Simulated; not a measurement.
# WEu, r2SCAN: a self-consistent calculation at fixed positions

Program: an electronic-structure code (development build), plane waves with its own PAW datasets. The cell is a known structure type with other elements put in, then strained and with its atoms displaced. It was generated, and needn't be a real material.

## Input

Lengths are in Å, energies in eV and positions fractional. Keys for the starting density, mixing and convergence are left out.

```yaml
crystal:
  lattice:
    - [-0.008744, 3.022621, 3.194304]
    - [3.053479, 0.071959, 3.113601]
    - [3.073531, 2.96197, 0.051907]
  atoms:
    - { symbol: W, position: [0.993864, 0.993013, 0.019107] }
    - { symbol: Eu, position: [0.493404, 0.50911, 0.50227] }
kpoints:
  mp_grid: { grid: [5, 5, 5], shift: [0.0, 0.0, 0.5] }
magnetization:
  spin_polarized: true
scf:
  occupations: { method: fermi_dirac }
hamiltonian:
  pseudopotentials: { kind: paw }
  xc: r2scan
basis:
  ecutwfc: 500
```

## Result

- Free energy: -19173.0262 eV per cell, -9586.5131 eV per atom (its zero depends on the PAW datasets)
- Energy extrapolated to zero smearing: -19172.9819 eV per cell
- Valence electrons: 31
- k-points at the start of the run: 63
- Spin: collinear
- Total spin moment of the cell: about 3.2 μB

Electrons near each atom are the smooth valence density's integral over a sphere (radii in Å: W 1.40, Eu 1.40). The spheres may overlap, only waves up to 11 Å⁻¹ are summed, and the values aren't ionic charges. The spin moments are the program's own, from other spheres that don't overlap.

| Atom | Electrons | Spin moment, μB |
|---|---|---|
| W 1 | 12.27 | -2.68 |
| Eu 2 | 14.90 | 6.45 |

Long-wave Fourier components of the smooth valence density, as its integral over the cell times exp(-iG·r), in electrons:

| h k l | d, Å | Re | Im |
|---|---|---|---|
| 1 0 0 | 3.577 | -2.34 | -0.12 |
| 1 1 1 | 3.564 | -2.35 | 0.00 |
| 0 0 1 | 3.483 | -2.41 | -0.88 |
| 0 1 0 | 3.453 | -2.33 | 1.00 |
| 1 1 0 | 3.126 | 17.6 | 0.48 |
| 0 1 1 | 3.068 | 17.3 | -1.27 |
| 1 0 1 | 2.954 | 16.6 | -0.33 |
| 1 0 -1 | 2.200 | 11.6 | 1.14 |
| 2 1 1 | 2.195 | 11.6 | 0.08 |
| 1 2 1 | 2.179 | 11.5 | -0.57 |
| 1 1 2 | 2.132 | 11.1 | -1.00 |
| 1 -1 0 | 2.124 | 11.0 | 0.63 |
| 0 1 -1 | 2.102 | 10.8 | 0.44 |
| 2 1 0 | 1.899 | -1.95 | 0.28 |

This state isn't known to be the ground state.
